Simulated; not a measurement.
# Au2Rb2I6, a composed functional: a self-consistent calculation at fixed positions

Program: an electronic-structure code (development build), plane waves with its own PAW datasets. The cell is a slab in vacuum. It was generated, and needn't be a real material.

## Input

Lengths are in Å, energies in eV and positions fractional. Keys for the starting density, mixing and convergence are left out.

```yaml
crystal:
  lattice:
    - [11.506682, 0.0, 0.0]
    - [-0.163412, 7.710333, 0.0]
    - [0.0, 0.0, 20.44835593]
  atoms:
    - { symbol: Au, position: [0.232322, 0.699689, 0.50254154] }
    - { symbol: Au, position: [0.725203, 0.731127, 0.49351218] }
    - { symbol: Rb, position: [0.976564, 0.250086, 0.49795429] }
    - { symbol: Rb, position: [0.487557, 0.245794, 0.5219958] }
    - { symbol: I, position: [0.23717, 0.019664, 0.41568134] }
    - { symbol: I, position: [0.012128, 0.727593, 0.48259867] }
    - { symbol: I, position: [0.215784, 0.524474, 0.58431866] }
    - { symbol: I, position: [0.468136, 0.761763, 0.52406581] }
    - { symbol: I, position: [0.745123, 0.999444, 0.57771985] }
    - { symbol: I, position: [0.691269, 0.487439, 0.41981019] }
kpoints:
  mp_grid: { grid: [2, 3, 1], shift: [0.0, 0.0, 0.0] }
magnetization:
  spin_polarized: false
scf:
  occupations: { method: fermi_dirac }
  lower_state_search: "off"
hamiltonian:
  pseudopotentials: { kind: paw }
  xc: { exchange: { pbe: 0.64, b88: 0.36 }, correlation: pbe }
efield:
  axis: 3
  dipole_correction: true
basis:
  ecutwfc: 420
```

## Result

- Free energy: -78000.6860 eV per cell, -7800.0686 eV per atom (its zero depends on the PAW datasets)
- Energy extrapolated to zero smearing: -78000.6677 eV per cell
- Valence electrons: 158
- k-points at the start of the run: 4
- Spin: not polarised

Electrons near each atom are the smooth valence density's integral over a sphere (radii in Å: Au 1.40, Rb 1.40, I 1.40). The spheres may overlap, only waves up to 11 Å⁻¹ are summed, and the values aren't ionic charges.

| Atom | Electrons |
|---|---|
| Au 1 | 18.21 |
| Au 2 | 17.88 |
| Rb 3 | 7.43 |
| Rb 4 | 7.43 |
| I 5 | 15.05 |
| I 6 | 15.11 |
| I 7 | 15.54 |
| I 8 | 15.06 |
| I 9 | 15.10 |
| I 10 | 15.20 |

Long-wave Fourier components of the smooth valence density, as the integral over the cell of the density times exp(-iG·r), in electrons:

| h k l | d, Å | Re | Im |
|---|---|---|---|
| 0 0 1 | 20.448 | -147 | 1.03 |
| 1 0 0 | 11.504 | -2.22 | -4.62 |
| 0 0 2 | 10.224 | 117 | -2.10 |
| 1 0 1 | 10.026 | 2.83 | 2.40 |
| 1 0 -1 | 10.026 | 0.97 | 5.44 |
| 0 1 0 | 7.710 | -8.11 | 49.1 |
| 1 0 2 | 7.642 | -2.84 | 1.50 |
| 1 0 -2 | 7.642 | 0.84 | -5.90 |
| 0 1 1 | 7.215 | 5.87 | -48.8 |
| 0 1 -1 | 7.215 | 10.0 | -48.1 |
| 0 0 3 | 6.816 | -78.1 | 3.13 |
| 1 -1 0 | 6.468 | -6.02 | 3.63 |
| 1 1 0 | 6.343 | 4.62 | 3.87 |
| 1 -1 1 | 6.167 | -24.9 | -11.3 |

This state isn't known to be the ground state.
